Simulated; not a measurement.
# MnCl2, PBE: a self-consistent calculation at fixed positions

Program: an electronic-structure code (development build), plane waves with its own PAW datasets. The cell is disordered. It was generated, and needn't be a real material.

## Input

Lengths are in Å, energies in eV and positions fractional. Keys for the starting density, mixing and convergence are left out.

```yaml
crystal:
  lattice:
    - [4.386599, 0.27368, 0.763996]
    - [0.889638, 4.467504, 0.119925]
    - [0.415691, 0.378957, 3.789155]
  atoms:
    - { symbol: Mn, position: [0.380171, 0.793629, 0.654897] }
    - { symbol: Cl, position: [0.084162, 0.368492, 0.263646] }
    - { symbol: Cl, position: [0.716577, 0.177626, 0.914639] }
kpoints:
  mp_grid: { grid: [4, 4, 5], shift: [0.0, 0.0, 0.0] }
magnetization:
  spin_polarized: true
scf:
  occupations: { method: fermi_dirac, width: 0.0361 }
hamiltonian:
  pseudopotentials: { kind: paw }
  xc: pbe
basis:
  ecutwfc: 420
```

## Result

- Free energy: -6057.4940 eV per cell, -2019.1647 eV per atom (its zero depends on the PAW datasets)
- Energy extrapolated to zero smearing: -6057.4935 eV per cell
- Valence electrons: 29
- k-points at the start of the run: 42
- Spin: collinear
- Total spin moment of the cell: about 5.0 μB

Electrons near each atom are the smooth valence density's integral over a sphere (radii in Å: Mn 1.40, Cl 1.28). The spheres may overlap, only waves up to 11 Å⁻¹ are summed, and the values aren't ionic charges. The spin moments are the program's own, from other spheres that don't overlap.

| Atom | Electrons | Spin moment, μB |
|---|---|---|
| Mn 1 | 13.37 | 4.64 |
| Cl 2 | 6.15 | 0.07 |
| Cl 3 | 6.15 | 0.07 |

Long-wave Fourier components of the smooth valence density, as the integral over the cell of the density times exp(-iG·r), in electrons:

| h k l | d, Å | Re | Im |
|---|---|---|---|
| 0 1 0 | 4.391 | 2.05 | 3.24 |
| 1 0 0 | 4.168 | -5.39 | -5.77 |
| 0 0 1 | 3.664 | -2.92 | 7.19 |
| 1 1 0 | 3.438 | 4.28 | -8.26 |
| 1 0 1 | 3.186 | 5.57 | -2.65 |
| 1 1 1 | 2.938 | 5.34 | 15.4 |
| 0 1 1 | 2.927 | -9.02 | -2.49 |
| 1 -1 0 | 2.729 | -11.9 | 8.69 |
| 0 1 -1 | 2.712 | 8.34 | -12.2 |
| 1 0 -1 | 2.457 | 0.43 | 13.5 |
| 1 -1 1 | 2.326 | 0.52 | -8.98 |
| 1 1 -1 | 2.224 | -5.71 | -0.55 |
| 0 2 0 | 2.196 | -8.23 | 4.68 |
| 1 2 0 | 2.155 | 10.4 | 2.49 |

This state isn't known to be the ground state.
